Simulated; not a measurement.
# V2Li2O4, r2SCAN: a self-consistent calculation at fixed positions

Program: an electronic-structure code (development build), plane waves with its own PAW datasets. The cell is a known structure type with other elements put in, at an estimated volume. It was generated, and needn't be a real material.

## Input

Lengths are in Å, energies in eV and positions fractional. Keys for the starting density, mixing and convergence are left out.

```yaml
crystal:
  lattice:
    - [1.39956755, 0.80804367, 5.0982671]
    - [-1.39956755, 2.42412105, 0.0]
    - [1.39956755, 4.04019843, -5.0982671]
  atoms:
    - { symbol: V, position: [0.0, 0.5, 0.5] }
    - { symbol: V, position: [0.5, 0.5, 0.0] }
    - { symbol: Li, position: [0.0, 0.0, 0.0] }
    - { symbol: Li, position: [0.5, 0.0, 0.5] }
    - { symbol: O, position: [0.47, 0.235, 0.765] }
    - { symbol: O, position: [0.97, 0.235, 0.265] }
    - { symbol: O, position: [0.03, 0.765, 0.735] }
    - { symbol: O, position: [0.53, 0.765, 0.235] }
kpoints:
  mp_grid: { grid: [5, 7, 4], shift: [0.0, 0.0, 0.0] }
magnetization:
  spin_polarized: true
scf:
  occupations: { method: fermi_dirac, width: 0.0841 }
hamiltonian:
  pseudopotentials: { kind: paw }
  xc: r2scan
basis:
  ecutwfc: 500
```

## Result

- Free energy: -8527.5792 eV per cell, -1065.9474 eV per atom (its zero depends on the PAW datasets)
- Energy extrapolated to zero smearing: -8527.5671 eV per cell
- Valence electrons: 56
- k-points at the start of the run: 71 (the crystal's symmetry wasn't imposed)
- Spin: collinear
- Total spin moment of the cell: about 0.0 μB

Electrons near each atom are the smooth valence density's integral over a sphere (radii in Å: V 1.40, Li 1.40, O 0.95). The spheres may overlap, only waves up to 11 Å⁻¹ are summed, and the values aren't ionic charges. The spin moments are the program's own, from other spheres that don't overlap.

| Atom | Electrons | Spin moment, μB |
|---|---|---|
| V 1 | 13.76 | -1.30 |
| V 2 | 13.76 | 1.30 |
| Li 3 | 3.03 | 0.00 |
| Li 4 | 3.03 | 0.00 |
| O 5 | 5.88 | 0.00 |
| O 6 | 5.88 | 0.00 |
| O 7 | 5.88 | 0.00 |
| O 8 | 5.88 | 0.00 |

Long-wave Fourier components of the smooth valence density, as its integral over the cell times exp(-iG·r), in electrons:

| h k l | d, Å | Re | Im |
|---|---|---|---|
| 1 0 -1 | 5.098 | -23.0 | 0.00 |
| 2 0 -2 | 2.549 | 4.43 | 0.00 |
| 0 1 0 | 2.394 | -9.13 | 0.00 |
| 1 0 1 | 2.394 | -9.07 | 0.00 |
| 0 1 2 | 2.394 | -9.13 | 0.00 |
| 1 -1 -1 | 2.311 | 2.26 | 0.00 |
| 0 0 2 | 2.311 | 2.26 | 0.00 |
| 1 1 1 | 2.311 | 2.26 | 0.00 |
| 1 1 -1 | 2.047 | 26.7 | 0.00 |
| 2 0 0 | 2.047 | 26.5 | 0.00 |
| 1 -1 -3 | 2.047 | 26.7 | 0.00 |
| 2 1 0 | 1.900 | -2.80 | 0.00 |
| 1 0 -3 | 1.900 | -2.83 | 0.00 |
| 2 -1 -2 | 1.900 | -2.80 | 0.00 |

This state isn't known to be the ground state.
